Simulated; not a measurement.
# Er10P6, PBE: a self-consistent calculation at fixed positions

Program: an electronic-structure code (development build), plane waves with its own PAW datasets. The cell is a known structure type with other elements put in, at an estimated volume. It was generated, and needn't be a real material.

## Input

Lengths are in Å, energies in eV and positions fractional. Keys for the starting density, mixing and convergence are left out.

```yaml
crystal:
  lattice:
    - [4.144286, 7.178112, 0.0]
    - [-4.144286, 7.178112, 0.0]
    - [0.0, 0.0, 6.213948]
  atoms:
    - { symbol: Er, position: [0.3333, 0.3334, 0.0] }
    - { symbol: Er, position: [0.6666, 0.6667, 0.5] }
    - { symbol: Er, position: [0.6667, 0.6666, 0.0] }
    - { symbol: Er, position: [0.3334, 0.3333, 0.5] }
    - { symbol: P, position: [0.61, 0.39, 0.25] }
    - { symbol: P, position: [0.61, 0.0, 0.75] }
    - { symbol: P, position: [0.0, 0.61, 0.25] }
    - { symbol: P, position: [0.39, 0.61, 0.75] }
    - { symbol: P, position: [0.39, 0.0, 0.25] }
    - { symbol: P, position: [0.0, 0.39, 0.75] }
    - { symbol: Er, position: [0.24, 0.76, 0.25] }
    - { symbol: Er, position: [0.24, 0.0, 0.75] }
    - { symbol: Er, position: [0.0, 0.24, 0.25] }
    - { symbol: Er, position: [0.76, 0.24, 0.75] }
    - { symbol: Er, position: [0.76, 0.0, 0.25] }
    - { symbol: Er, position: [0.0, 0.76, 0.75] }
kpoints:
  mp_grid: { grid: [3, 3, 3], shift: [0.0, 0.0, 0.0] }
magnetization:
  spin_polarized: false
scf:
  occupations: { method: fermi_dirac }
  lower_state_search: "off"
hamiltonian:
  pseudopotentials: { kind: paw }
  xc: pbe
basis:
  ecutwfc: 420
```

## Result

- Free energy: -125413.6157 eV per cell, -7838.3510 eV per atom (its zero depends on the PAW datasets)
- Energy extrapolated to zero smearing: -125410.9117 eV per cell
- Valence electrons: 250
- k-points at the start of the run: 10
- Spin: not polarised

Electrons near each atom are the smooth valence density's integral over a sphere (radii in Å: Er 1.40, P 1.39). The spheres may overlap, only waves up to 11 Å⁻¹ are summed, and the values aren't ionic charges.

| Atom | Electrons |
|---|---|
| Er 1 | 20.08 |
| Er 2 | 20.08 |
| Er 3 | 20.08 |
| Er 4 | 20.08 |
| P 5 | 4.53 |
| P 6 | 4.53 |
| P 7 | 4.53 |
| P 8 | 4.53 |
| P 9 | 4.53 |
| P 10 | 4.53 |
| Er 11 | 20.02 |
| Er 12 | 20.02 |
| Er 13 | 20.02 |
| Er 14 | 20.02 |
| Er 15 | 20.02 |
| Er 16 | 20.02 |

Long-wave Fourier components of the smooth valence density, as its integral over the cell times exp(-iG·r), in electrons:

| h k l | d, Å | Re | Im |
|---|---|---|---|
| 0 1 0 | 7.178 | 0.48 | 0.00 |
| 1 0 0 | 7.178 | 0.48 | 0.00 |
| 1 1 0 | 7.178 | 0.50 | 0.00 |
| 1 -1 0 | 4.144 | 31.0 | 0.00 |
| 1 2 0 | 4.144 | 31.0 | 0.00 |
| 2 1 0 | 4.144 | 31.0 | 0.00 |
| 0 2 0 | 3.589 | -57.0 | 0.00 |
| 2 0 0 | 3.589 | -57.0 | 0.00 |
| 2 2 0 | 3.589 | -57.0 | 0.00 |
| 1 -1 1 | 3.448 | 48.2 | 0.00 |
| 1 -1 -1 | 3.448 | -48.2 | 0.00 |
| 1 2 1 | 3.448 | 48.2 | 0.00 |
| 1 2 -1 | 3.448 | -48.2 | 0.00 |
| 2 1 1 | 3.448 | -48.2 | 0.00 |

This state isn't known to be the ground state.
